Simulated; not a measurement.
# Zn2Lu2Ba2, r2SCAN: a self-consistent calculation at fixed positions

Program: an electronic-structure code (development build), plane waves with its own PAW datasets. The cell is a known structure type with other elements put in, at an estimated volume. It was generated, and needn't be a real material.

## Input

Lengths are in Å, energies in eV and positions fractional. Keys for the starting density, mixing and convergence are left out.

```yaml
crystal:
  lattice:
    - [4.729093, 0.0, 0.0]
    - [-2.364547, 4.095517, 0.0]
    - [0.0, 0.0, 9.57639]
  atoms:
    - { symbol: Zn, position: [0.3333, 0.6667, 0.75] }
    - { symbol: Zn, position: [0.6666, 0.3333, 0.25] }
    - { symbol: Lu, position: [0.3333, 0.6667, 0.25] }
    - { symbol: Lu, position: [0.6666, 0.3333, 0.75] }
    - { symbol: Ba, position: [0.0, 0.0, 0.0] }
    - { symbol: Ba, position: [0.0, 0.0, 0.5] }
kpoints:
  mp_grid: { grid: [5, 5, 2], shift: [0.0, 0.0, 0.5] }
magnetization:
  spin_polarized: false
scf:
  occupations: { method: gaussian, width: 0.0139 }
  lower_state_search: "off"
hamiltonian:
  pseudopotentials: { kind: paw }
  xc: r2scan
basis:
  ecutwfc: 500
```

## Result

- Free energy: -48066.6067 eV per cell, -8011.1011 eV per atom (its zero depends on the PAW datasets)
- Energy extrapolated to zero smearing: -48066.6061 eV per cell
- Valence electrons: 94
- k-points at the start of the run: 9
- Spin: not polarised

Electrons near each atom are the smooth valence density's integral over a sphere (radii in Å: Zn 1.40, Lu 1.40, Ba 1.40). The spheres may overlap, only waves up to 11 Å⁻¹ are summed, and the values aren't ionic charges.

| Atom | Electrons |
|---|---|
| Zn 1 | 11.40 |
| Zn 2 | 11.40 |
| Lu 3 | 22.92 |
| Lu 4 | 22.92 |
| Ba 5 | 7.44 |
| Ba 6 | 7.44 |

Long-wave Fourier components of the smooth valence density, as its integral over the cell times exp(-iG·r), in electrons:

| h k l | d, Å | Re | Im |
|---|---|---|---|
| 0 0 2 | 4.788 | -50.3 | 0.00 |
| 0 1 0 | 4.096 | -19.0 | 0.00 |
| 1 -1 0 | 4.096 | -19.0 | -0.01 |
| 1 0 0 | 4.096 | -19.0 | -0.01 |
| 0 1 1 | 3.766 | 16.7 | 0.00 |
| 0 1 -1 | 3.766 | -16.7 | 0.00 |
| 1 -1 1 | 3.766 | 16.7 | 0.01 |
| 1 -1 -1 | 3.766 | -16.7 | -0.01 |
| 1 0 1 | 3.766 | -16.7 | -0.01 |
| 1 0 -1 | 3.766 | 16.7 | 0.01 |
| 0 1 2 | 3.112 | 33.2 | 0.00 |
| 0 1 -2 | 3.112 | 33.2 | 0.00 |
| 1 0 2 | 3.112 | 33.3 | 0.01 |
| 1 0 -2 | 3.112 | 33.3 | 0.01 |

This state isn't known to be the ground state.
